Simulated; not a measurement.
# Mo2Te4, a composed functional: a self-consistent calculation at fixed positions

Program: an electronic-structure code (development build), plane waves with its own PAW datasets. The cell matches entry 9009147 of the Crystallography Open Database, at 1.037 times its volume per atom.

## Input

Lengths are in Å, energies in eV and positions fractional. Keys for the starting density, mixing and convergence are left out.

```yaml
crystal:
  lattice:
    - [3.56157838, 0.0, 0.0]
    - [-1.78078919, 3.08441677, 0.0]
    - [0.0, 0.0, 14.1458904]
  atoms:
    - { symbol: Mo, position: [0.33333, 0.66667, 0.25] }
    - { symbol: Mo, position: [0.66666, 0.33333, 0.75] }
    - { symbol: Te, position: [0.33333, 0.66667, 0.621] }
    - { symbol: Te, position: [0.66666, 0.33333, 0.121] }
    - { symbol: Te, position: [0.33333, 0.66667, 0.879] }
    - { symbol: Te, position: [0.66667, 0.33334, 0.379] }
kpoints:
  mp_grid: { grid: [6, 6, 2], shift: [0.0, 0.0, 0.5] }
magnetization:
  spin_polarized: false
scf:
  occupations: { method: fermi_dirac }
  lower_state_search: "off"
hamiltonian:
  pseudopotentials: { kind: paw }
  xc: { exchange: { rpw86: 0.69, b88: 0.31 }, correlation: lyp }
basis:
  ecutwfc: 420
```

## Result

- Free energy: -38046.2603 eV per cell, -6341.0434 eV per atom (its zero depends on the PAW datasets)
- Energy extrapolated to zero smearing: -38046.2581 eV per cell
- Valence electrons: 92
- k-points at the start of the run: 7
- Spin: not polarised

Electrons near each atom are the smooth valence density's integral over a sphere (radii in Å: Mo 1.40, Te 1.40). The spheres may overlap, only waves up to 11 Å⁻¹ are summed, and the values aren't ionic charges.

| Atom | Electrons |
|---|---|
| Mo 1 | 12.64 |
| Mo 2 | 12.64 |
| Te 3 | 14.23 |
| Te 4 | 14.23 |
| Te 5 | 14.23 |
| Te 6 | 14.23 |

Long-wave Fourier components of the smooth valence density, as its integral over the cell times exp(-iG·r), in electrons:

| h k l | d, Å | Re | Im |
|---|---|---|---|
| 0 0 2 | 7.073 | -21.9 | 0.00 |
| 0 0 4 | 3.537 | -24.5 | 0.00 |
| 1 0 0 | 3.084 | -27.3 | 0.00 |
| 1 -1 0 | 3.084 | -27.3 | 0.00 |
| 0 1 0 | 3.084 | -27.3 | 0.00 |
| 1 0 1 | 3.014 | 9.11 | 0.00 |
| 1 0 -1 | 3.014 | -9.11 | 0.00 |
| 1 -1 1 | 3.014 | -9.11 | 0.00 |
| 1 -1 -1 | 3.014 | 9.11 | 0.00 |
| 0 1 1 | 3.014 | -9.11 | 0.00 |
| 0 1 -1 | 3.014 | 9.11 | 0.00 |
| 1 0 2 | 2.827 | 6.28 | 0.00 |
| 1 0 -2 | 2.827 | 6.28 | 0.00 |
| 1 -1 2 | 2.827 | 6.28 | 0.00 |

This state isn't known to be the ground state.
